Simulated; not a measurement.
# SnOHo3, a composed functional +U: a self-consistent calculation at fixed positions

Program: an electronic-structure code (development build), plane waves with its own PAW datasets. The cell is a known structure type with other elements put in, then strained and with its atoms displaced. It was generated, and needn't be a real material.

## Input

Lengths are in Å, energies in eV and positions fractional. Keys for the starting density, mixing and convergence are left out.

```yaml
crystal:
  lattice:
    - [4.833096, -0.106772, 0.026615]
    - [-0.106772, 4.995336, -0.06091]
    - [0.026615, -0.06091, 4.914498]
  atoms:
    - { symbol: Sn, position: [0.027912, 0.997298, 0.999105] }
    - { symbol: O, position: [0.49726, 0.490296, 0.460478] }
    - { symbol: Ho, position: [0.964673, 0.517009, 0.464222] }
    - { symbol: Ho, position: [0.517868, 0.018252, 0.486061] }
    - { symbol: Ho, position: [0.535303, 0.450351, 0.052565] }
kpoints:
  mp_grid: { grid: [4, 4, 4], shift: [0.0, 0.5, 0.5] }
magnetization:
  spin_polarized: false
scf:
  occupations: { method: fermi_dirac }
hamiltonian:
  pseudopotentials: { kind: paw }
  xc: { exchange: { rpbe: 0.2, rpw86: 0.8 }, correlation: vwn5 }
  hubbard:
    projectors: all-electron-ortho-atomic
    sites:
      - { species: Ho, l: f, u_eff: 2.72 }
      - { species: O, l: p, u_eff: 2.9 }
basis:
  ecutwfc: 420
```

## Result

- Free energy: -41054.7614 eV per cell, -8210.9523 eV per atom (its zero depends on the PAW datasets)
- Energy extrapolated to zero smearing: -41054.5498 eV per cell
- Valence electrons: 83
- k-points at the start of the run: 32
- Spin: not polarised

Electrons near each atom are the smooth valence density's integral over a sphere (radii in Å: Sn 1.40, O 0.95, Ho 1.40). The spheres may overlap, only waves up to 11 Å⁻¹ are summed, and the values aren't ionic charges.

| Atom | Electrons |
|---|---|
| Sn 1 | 12.39 |
| O 2 | 5.85 |
| Ho 3 | 19.10 |
| Ho 4 | 19.05 |
| Ho 5 | 19.27 |

Eigenvalues of the Hubbard occupation matrices (for one spin):

- O 2 2p: 0.82 0.83 0.84
- Ho 3 4f: 0.01 0.44 0.99 0.99 1.00 1.00 1.00
- Ho 4 4f: 0.01 0.45 0.99 0.99 1.00 1.00 1.00
- Ho 5 4f: 0.01 0.43 0.98 0.99 0.99 0.99 1.00

Long-wave Fourier components of the smooth valence density, as its integral over the cell times exp(-iG·r), in electrons:

| h k l | d, Å | Re | Im |
|---|---|---|---|
| 0 1 0 | 4.991 | -10.7 | -5.66 |
| 0 0 1 | 4.913 | -11.7 | -12.4 |
| 1 0 0 | 4.830 | -11.5 | 7.52 |
| 1 -1 0 | 3.548 | -2.16 | -14.6 |
| 0 1 -1 | 3.544 | 1.74 | -11.8 |
| 1 0 1 | 3.462 | 2.68 | 0.76 |
| 0 1 1 | 3.460 | -1.07 | 4.17 |
| 1 0 -1 | 3.427 | -1.27 | -7.30 |
| 1 1 0 | 3.398 | -0.43 | 1.90 |
| 1 -1 1 | 2.911 | 36.7 | -4.34 |
| 1 -1 -1 | 2.843 | 42.5 | -2.68 |
| 1 1 -1 | 2.807 | 40.5 | -0.66 |
| 1 1 1 | 2.783 | 40.9 | -3.14 |
| 0 2 0 | 2.495 | 43.7 | 2.44 |

This state isn't known to be the ground state.
